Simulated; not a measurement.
# Cu4Sb4S8, PBE: a self-consistent calculation at fixed positions

Program: an electronic-structure code (development build), plane waves with its own PAW datasets. The cell is strained, with displaced atoms. It was generated, and needn't be a real material.

## Input

Lengths are in Å, energies in eV and positions fractional. Keys for the starting density, mixing and convergence are left out.

```yaml
crystal:
  lattice:
    - [6.032069, -0.002117, -0.003569]
    - [-0.001335, 3.808952, 0.000761]
    - [-0.008597, 0.002908, 14.532909]
  atoms:
    - { symbol: Cu, position: [0.759079, 0.749587, 0.172251] }
    - { symbol: Cu, position: [0.761076, 0.236859, 0.675837] }
    - { symbol: Cu, position: [0.239564, 0.751769, 0.332896] }
    - { symbol: Cu, position: [0.250219, 0.247356, 0.827891] }
    - { symbol: Sb, position: [0.238554, 0.227893, 0.064198] }
    - { symbol: Sb, position: [0.268233, 0.758882, 0.564859] }
    - { symbol: Sb, position: [0.711056, 0.246646, 0.442869] }
    - { symbol: Sb, position: [0.764491, 0.757446, 0.930321] }
    - { symbol: S, position: [0.6196, 0.247641, 0.096365] }
    - { symbol: S, position: [0.88957, 0.728666, 0.597933] }
    - { symbol: S, position: [0.104672, 0.239226, 0.403196] }
    - { symbol: S, position: [0.364375, 0.73153, 0.905598] }
    - { symbol: S, position: [0.12797, 0.731601, 0.175211] }
    - { symbol: S, position: [0.37372, 0.25761, 0.683061] }
    - { symbol: S, position: [0.624566, 0.771944, 0.325387] }
    - { symbol: S, position: [0.885042, 0.249076, 0.825163] }
kpoints:
  mp_grid: { grid: [3, 5, 2], shift: [0.5, 0.5, 0.5] }
magnetization:
  spin_polarized: false
scf:
  occupations: { method: gaussian, width: 0.0347 }
  lower_state_search: "off"
hamiltonian:
  pseudopotentials: { kind: paw }
  xc: pbe
basis:
  ecutwfc: 420
```

## Result

- Free energy: -59658.7657 eV per cell, -3728.6729 eV per atom (its zero depends on the PAW datasets)
- Energy extrapolated to zero smearing: -59658.7657 eV per cell
- Valence electrons: 184
- k-points at the start of the run: 15
- Spin: not polarised

Electrons near each atom are the smooth valence density's integral over a sphere (radii in Å: Cu 1.40, Sb 1.40, S 1.32). The spheres may overlap, only waves up to 11 Å⁻¹ are summed, and the values aren't ionic charges.

| Atom | Electrons |
|---|---|
| Cu 1 | 18.70 |
| Cu 2 | 18.68 |
| Cu 3 | 18.68 |
| Cu 4 | 18.90 |
| Sb 5 | 13.03 |
| Sb 6 | 13.00 |
| Sb 7 | 12.97 |
| Sb 8 | 12.99 |
| S 9 | 5.43 |
| S 10 | 5.45 |
| S 11 | 5.40 |
| S 12 | 5.42 |
| S 13 | 5.42 |
| S 14 | 5.38 |
| S 15 | 5.35 |
| S 16 | 5.48 |

Long-wave Fourier components of the smooth valence density, as the integral over the cell of the density times exp(-iG·r), in electrons:

| h k l | d, Å | Re | Im |
|---|---|---|---|
| 0 0 1 | 14.533 | -0.23 | 1.68 |
| 0 0 2 | 7.266 | -8.30 | 1.05 |
| 1 0 0 | 6.032 | 1.91 | -0.91 |
| 1 0 -1 | 5.574 | -0.03 | -0.15 |
| 1 0 1 | 5.569 | -0.41 | 0.19 |
| 0 0 3 | 4.844 | -2.28 | -2.33 |
| 1 0 -2 | 4.644 | -27.6 | -0.23 |
| 1 0 2 | 4.639 | 21.1 | -2.41 |
| 0 1 0 | 3.809 | 3.76 | 0.02 |
| 1 0 -3 | 3.779 | -2.63 | -3.87 |
| 1 0 3 | 3.775 | -5.13 | -0.42 |
| 0 1 1 | 3.685 | 44.2 | -0.60 |
| 0 1 -1 | 3.684 | -44.2 | -1.01 |
| 0 0 4 | 3.633 | -39.2 | 1.51 |

This state isn't known to be the ground state.
